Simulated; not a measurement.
# GdN, PBE: a self-consistent calculation at fixed positions

Program: an electronic-structure code (development build), plane waves with its own PAW datasets. The cell matches entry 9008638 of the Crystallography Open Database, at 1.007 times its volume per atom.

## Input

Lengths are in Å, energies in eV and positions fractional. Keys for the starting density, mixing and convergence are left out.

```yaml
crystal:
  lattice:
    - [0.0, 2.505659, 2.505659]
    - [2.505659, 0.0, 2.505659]
    - [2.505659, 2.505659, 0.0]
  atoms:
    - { symbol: Gd, position: [0.0, 0.0, 0.0] }
    - { symbol: "N", position: [0.5, 0.5, 0.5] }
kpoints:
  mp_grid: { grid: [6, 6, 6], shift: [0.0, 0.0, 0.0] }
magnetization:
  spin_polarized: false
scf:
  occupations: { method: fermi_dirac }
  lower_state_search: "off"
hamiltonian:
  pseudopotentials: { kind: paw }
  xc: pbe
basis:
  ecutwfc: 420
```

## Result

- Free energy: -9712.0129 eV per cell, -4856.0065 eV per atom (its zero depends on the PAW datasets)
- Energy extrapolated to zero smearing: -9711.6401 eV per cell
- Valence electrons: 23
- k-points at the start of the run: 16
- Spin: not polarised

Electrons near each atom are the smooth valence density's integral over a sphere (radii in Å: Gd 1.40, N 1.02). The spheres may overlap, only waves up to 11 Å⁻¹ are summed, and the values aren't ionic charges.

| Atom | Electrons |
|---|---|
| Gd 1 | 15.91 |
| N 2 | 4.74 |

Long-wave Fourier components of the smooth valence density, as its integral over the cell times exp(-iG·r), in electrons:

| h k l | d, Å | Re | Im |
|---|---|---|---|
| 0 1 0 | 2.893 | 6.81 | 0.00 |
| 1 0 0 | 2.893 | 6.81 | 0.00 |
| 0 0 1 | 2.893 | 6.81 | 0.00 |
| 1 1 1 | 2.893 | 6.81 | 0.00 |
| 0 1 1 | 2.506 | 11.7 | 0.00 |
| 1 0 1 | 2.506 | 11.7 | 0.00 |
| 1 1 0 | 2.506 | 11.7 | 0.00 |
| 0 1 -1 | 1.772 | 6.83 | 0.00 |
| 1 0 -1 | 1.772 | 6.83 | 0.00 |
| 1 1 2 | 1.772 | 6.83 | 0.00 |
| 1 -1 0 | 1.772 | 6.83 | 0.00 |
| 1 2 1 | 1.772 | 6.83 | 0.00 |
| 2 1 1 | 1.772 | 6.83 | 0.00 |
| 0 2 1 | 1.511 | 2.71 | 0.00 |

This state isn't known to be the ground state.
